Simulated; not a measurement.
# Pb2Bi2Br2O4, r2SCAN: a self-consistent calculation at fixed positions

Program: an electronic-structure code (development build), plane waves with its own PAW datasets. The cell is a known structure type with other elements put in, then strained and with its atoms displaced. It was generated, and needn't be a real material.

## Input

Lengths are in Å, energies in eV and positions fractional. Keys for the starting density, mixing and convergence are left out.

```yaml
crystal:
  lattice:
    - [-5.74598, 0.036221, -0.033731]
    - [0.035887, -5.657053, -0.002378]
    - [2.910231, -0.015461, 6.218676]
  atoms:
    - { symbol: Pb, position: [0.406237, 0.754065, 0.767108] }
    - { symbol: Pb, position: [0.590443, 0.302065, 0.229712] }
    - { symbol: Bi, position: [0.125245, 0.731337, 0.213127] }
    - { symbol: Bi, position: [0.880853, 0.247279, 0.816766] }
    - { symbol: Br, position: [0.723737, 0.799342, 0.488488] }
    - { symbol: Br, position: [0.250138, 0.251098, 0.525241] }
    - { symbol: O, position: [0.76886, 0.01707, 0.001611] }
    - { symbol: O, position: [0.259969, 0.501316, 0.03256] }
    - { symbol: O, position: [0.269957, 0.004885, 0.989212] }
    - { symbol: O, position: [0.73938, 0.477121, 0.994467] }
kpoints:
  mp_grid: { grid: [4, 3, 3], shift: [0.0, 0.5, 0.5] }
magnetization:
  spin_polarized: false
scf:
  occupations: { method: cold, width: 0.0243 }
  lower_state_search: "off"
hamiltonian:
  pseudopotentials: { kind: paw }
  xc: r2scan
basis:
  ecutwfc: 500
```

## Result

- Free energy: -56524.8866 eV per cell, -5652.4887 eV per atom (its zero depends on the PAW datasets)
- Energy extrapolated to zero smearing: -56524.8866 eV per cell
- Valence electrons: 96
- k-points at the start of the run: 19
- Spin: not polarised

Electrons near each atom are the smooth valence density's integral over a sphere (radii in Å: Pb 1.40, Bi 1.40, Br 1.40, O 0.95). The spheres may overlap, only waves up to 11 Å⁻¹ are summed, and the values aren't ionic charges.

| Atom | Electrons |
|---|---|
| Pb 1 | 11.82 |
| Pb 2 | 11.96 |
| Bi 3 | 12.54 |
| Bi 4 | 12.71 |
| Br 5 | 6.13 |
| Br 6 | 6.12 |
| O 7 | 5.63 |
| O 8 | 5.69 |
| O 9 | 5.55 |
| O 10 | 5.65 |

Long-wave Fourier components of the smooth valence density, as its integral over the cell times exp(-iG·r), in electrons:

| h k l | d, Å | Re | Im |
|---|---|---|---|
| 0 0 1 | 6.202 | 21.9 | -0.84 |
| 0 1 0 | 5.657 | -2.78 | -1.38 |
| 1 0 -1 | 5.237 | 6.24 | 1.53 |
| 1 0 0 | 5.190 | -3.24 | -0.53 |
| 0 1 -1 | 4.181 | -3.19 | -8.87 |
| 0 1 1 | 4.177 | -0.17 | 2.52 |
| 1 -1 -1 | 3.864 | 13.6 | 0.52 |
| 1 -1 0 | 3.847 | -14.4 | 1.73 |
| 1 1 -1 | 3.822 | -13.4 | 0.52 |
| 1 1 0 | 3.802 | 18.4 | -0.80 |
| 1 0 -2 | 3.375 | 10.7 | 0.00 |
| 1 0 1 | 3.337 | 0.03 | 1.17 |
| 0 0 2 | 3.101 | -3.70 | 0.64 |
| 1 -1 -2 | 2.907 | 25.4 | 4.59 |

This state isn't known to be the ground state.
